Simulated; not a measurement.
# Te8As4, PBE: a self-consistent calculation at fixed positions

Program: an electronic-structure code (development build), plane waves with its own PAW datasets. The cell is a known structure type with other elements put in, then strained and with its atoms displaced. It was generated, and needn't be a real material.

## Input

Lengths are in Å, energies in eV and positions fractional. Keys for the starting density, mixing and convergence are left out.

```yaml
crystal:
  lattice:
    - [6.445066, 0.121457, -0.008313]
    - [0.121457, 6.408642, -0.003585]
    - [-0.008313, -0.003585, 6.218949]
  atoms:
    - { symbol: Te, position: [0.377701, 0.357098, 0.366378] }
    - { symbol: Te, position: [0.099528, 0.632622, 0.896686] }
    - { symbol: Te, position: [0.830635, 0.089004, 0.66257] }
    - { symbol: Te, position: [0.589635, 0.875327, 0.101499] }
    - { symbol: Te, position: [0.56629, 0.625555, 0.594628] }
    - { symbol: Te, position: [0.884622, 0.393605, 0.126858] }
    - { symbol: Te, position: [0.115493, 0.896822, 0.360242] }
    - { symbol: Te, position: [0.38412, 0.153688, 0.923032] }
    - { symbol: As, position: [0.017649, 0.977596, 0.999737] }
    - { symbol: As, position: [0.490212, 0.018353, 0.55857] }
    - { symbol: As, position: [0.499042, 0.492689, 0.979207] }
    - { symbol: As, position: [0.985296, 0.527319, 0.479094] }
kpoints:
  mp_grid: { grid: [3, 3, 3], shift: [0.5, 0.5, 0.5] }
magnetization:
  spin_polarized: false
scf:
  occupations: { method: fermi_dirac }
  lower_state_search: "off"
hamiltonian:
  pseudopotentials: { kind: paw }
  xc: pbe
basis:
  ecutwfc: 420
```

## Result

- Free energy: -75249.9970 eV per cell, -6270.8331 eV per atom (its zero depends on the PAW datasets)
- Energy extrapolated to zero smearing: -75249.9020 eV per cell
- Valence electrons: 188
- k-points at the start of the run: 14
- Spin: not polarised

Electrons near each atom are the smooth valence density's integral over a sphere (radii in Å: Te 1.40, As 1.40). The spheres may overlap, only waves up to 11 Å⁻¹ are summed, and the values aren't ionic charges.

| Atom | Electrons |
|---|---|
| Te 1 | 14.35 |
| Te 2 | 14.44 |
| Te 3 | 14.40 |
| Te 4 | 14.35 |
| Te 5 | 14.35 |
| Te 6 | 14.37 |
| Te 7 | 14.33 |
| Te 8 | 14.58 |
| As 9 | 14.64 |
| As 10 | 14.55 |
| As 11 | 14.49 |
| As 12 | 14.17 |

Long-wave Fourier components of the smooth valence density, as its integral over the cell times exp(-iG·r), in electrons:

| h k l | d, Å | Re | Im |
|---|---|---|---|
| 1 0 0 | 6.442 | -6.12 | -2.97 |
| 0 1 0 | 6.405 | 1.95 | 2.12 |
| 0 0 1 | 6.219 | 8.14 | 0.07 |
| 1 1 0 | 4.630 | -1.15 | 8.77 |
| 1 0 -1 | 4.480 | 9.73 | 5.21 |
| 1 0 1 | 4.468 | -2.86 | -10.5 |
| 0 1 -1 | 4.464 | 2.05 | -8.21 |
| 0 1 1 | 4.460 | 0.09 | 4.75 |
| 1 -1 0 | 4.458 | 0.03 | -9.09 |
| 1 1 -1 | 3.719 | 17.7 | -3.78 |
| 1 1 1 | 3.709 | 0.80 | 3.69 |
| 1 -1 -1 | 3.625 | 17.7 | -0.75 |
| 1 -1 1 | 3.622 | 1.53 | -5.05 |
| 2 0 0 | 3.221 | 54.0 | 3.55 |

This state isn't known to be the ground state.
